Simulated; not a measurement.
# Sb2F2Cl2, a composed functional: a self-consistent calculation at fixed positions

Program: an electronic-structure code (development build), plane waves with its own PAW datasets. The cell is a known structure type with other elements put in, then strained and with its atoms displaced. It was generated, and needn't be a real material.

## Input

Lengths are in Å, energies in eV and positions fractional. Keys for the starting density, mixing and convergence are left out.

```yaml
crystal:
  lattice:
    - [4.001152, 0.01405, 0.003211]
    - [0.01405, 4.050947, 0.030792]
    - [0.00565, 0.05419, 7.143784]
  atoms:
    - { symbol: Sb, position: [0.278785, 0.247743, 0.192487] }
    - { symbol: Sb, position: [0.748321, 0.770748, 0.801151] }
    - { symbol: F, position: [0.703733, 0.213673, 0.992109] }
    - { symbol: F, position: [0.318576, 0.715184, 0.936776] }
    - { symbol: Cl, position: [0.217287, 0.292569, 0.61367] }
    - { symbol: Cl, position: [0.754728, 0.695978, 0.337306] }
kpoints:
  mp_grid: { grid: [5, 5, 3], shift: [0.5, 0.5, 0.5] }
magnetization:
  spin_polarized: false
scf:
  occupations: { method: fermi_dirac, width: 0.0149 }
  lower_state_search: "off"
hamiltonian:
  pseudopotentials: { kind: paw }
  xc:
    exchange: { pbe: { weight: 1.0, kappa: 0.737, mu: 0.1124 } }
    correlation: { pbe: { weight: 1.0, beta: 0.0721 } }
basis:
  ecutwfc: 420
```

## Result

- Free energy: -16474.1201 eV per cell, -2745.6867 eV per atom (its zero depends on the PAW datasets)
- Energy extrapolated to zero smearing: -16474.1192 eV per cell
- Valence electrons: 58
- k-points at the start of the run: 38
- Spin: not polarised

Electrons near each atom are the smooth valence density's integral over a sphere (radii in Å: Sb 1.40, F 0.96, Cl 1.28). The spheres may overlap, only waves up to 11 Å⁻¹ are summed, and the values aren't ionic charges.

| Atom | Electrons |
|---|---|
| Sb 1 | 12.73 |
| Sb 2 | 12.88 |
| F 3 | 6.67 |
| F 4 | 6.71 |
| Cl 5 | 6.11 |
| Cl 6 | 6.10 |

Long-wave Fourier components of the smooth valence density, as its integral over the cell times exp(-iG·r), in electrons:

| h k l | d, Å | Re | Im |
|---|---|---|---|
| 0 0 1 | 7.143 | 13.7 | 1.85 |
| 0 1 0 | 4.051 | -1.26 | -0.16 |
| 1 0 0 | 4.001 | -5.12 | 0.51 |
| 0 0 2 | 3.572 | -6.84 | 3.57 |
| 0 1 1 | 3.547 | -12.1 | 1.33 |
| 0 1 -1 | 3.501 | 16.3 | -0.92 |
| 1 0 1 | 3.493 | -15.4 | 2.27 |
| 1 0 -1 | 3.489 | 5.12 | 0.27 |
| 1 1 0 | 2.857 | -13.3 | 3.11 |
| 1 -1 0 | 2.837 | 12.9 | 2.70 |
| 0 1 2 | 2.699 | -18.5 | -3.77 |
| 1 0 2 | 2.667 | -14.1 | -1.86 |
| 1 1 1 | 2.663 | 6.96 | 4.98 |
| 1 0 -2 | 2.662 | 10.6 | 0.71 |

This state isn't known to be the ground state.
